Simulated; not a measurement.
# S4Cs2Fe2, r2SCAN: a self-consistent calculation at fixed positions

Program: an electronic-structure code (development build), plane waves with its own PAW datasets. The cell matches entry 1534325 of the Crystallography Open Database, at 1.021 times its volume per atom.

## Input

Lengths are in Å, energies in eV and positions fractional. Keys for the starting density, mixing and convergence are left out.

```yaml
crystal:
  lattice:
    - [-3.59010423, 6.00196948, 2.72908344]
    - [3.59010423, -6.00196948, 2.72908344]
    - [3.59010423, 6.00196948, -2.72908344]
  atoms:
    - { symbol: S, position: [0.0, 0.244, 0.244] }
    - { symbol: S, position: [0.0, 0.756, 0.756] }
    - { symbol: Cs, position: [0.329, 0.0, 0.329] }
    - { symbol: Cs, position: [0.671, 0.0, 0.671] }
    - { symbol: Fe, position: [0.242, 0.242, 0.0], spin: 4.0 }
    - { symbol: Fe, position: [0.758, 0.758, 0.0], spin: -4.0 }
    - { symbol: S, position: [0.651, 0.5, 0.151] }
    - { symbol: S, position: [0.349, 0.5, 0.849] }
kpoints:
  mp_grid: { grid: [4, 4, 3], shift: [0.0, 0.0, 0.5] }
magnetization:
  spin_polarized: true
scf:
  occupations: { method: fermi_dirac }
hamiltonian:
  pseudopotentials: { kind: paw }
  xc: r2scan
basis:
  ecutwfc: 500
```

## Result

- Free energy: -23975.5794 eV per cell, -2996.9474 eV per atom (its zero depends on the PAW datasets)
- Energy extrapolated to zero smearing: -23975.5790 eV per cell
- Valence electrons: 74
- k-points at the start of the run: 26
- Spin: collinear
- Total spin moment of the cell: about 0.0 μB

Electrons near each atom are the smooth valence density's integral over a sphere (radii in Å: S 1.32, Cs 1.40, Fe 1.40). The spheres may overlap, only waves up to 11 Å⁻¹ are summed, and the values aren't ionic charges. The spin moments are the program's own, from other spheres that don't overlap.

| Atom | Electrons | Spin moment, μB |
|---|---|---|
| S 1 | 5.43 | 0.00 |
| S 2 | 5.43 | 0.00 |
| Cs 3 | 6.68 | 0.00 |
| Cs 4 | 6.68 | 0.00 |
| Fe 5 | 15.80 | 3.26 |
| Fe 6 | 15.80 | -3.26 |
| S 7 | 5.38 | 0.00 |
| S 8 | 5.38 | 0.00 |

Long-wave Fourier components of the smooth valence density, as its integral over the cell times exp(-iG·r), in electrons:

| h k l | d, Å | Re | Im |
|---|---|---|---|
| 0 0 1 | 6.162 | 28.9 | 0.00 |
| 1 -1 0 | 6.162 | 28.9 | 0.00 |
| 1 -1 1 | 6.002 | 28.3 | 0.00 |
| 0 1 -1 | 4.969 | -0.29 | 0.00 |
| 1 0 0 | 4.969 | -0.29 | 0.00 |
| 0 1 0 | 4.345 | 3.49 | 0.00 |
| 1 0 -1 | 4.345 | 3.49 | 0.00 |
| 1 -1 -1 | 3.590 | 32.6 | 0.00 |
| 0 1 -2 | 3.520 | -0.63 | 0.00 |
| 1 0 1 | 3.520 | -0.63 | 0.00 |
| 1 -2 1 | 3.520 | -0.63 | 0.00 |
| 2 -1 0 | 3.520 | -0.63 | 0.00 |
| 1 -1 2 | 3.495 | 26.0 | 0.00 |
| 2 -2 1 | 3.495 | 26.0 | 0.00 |

This state isn't known to be the ground state.
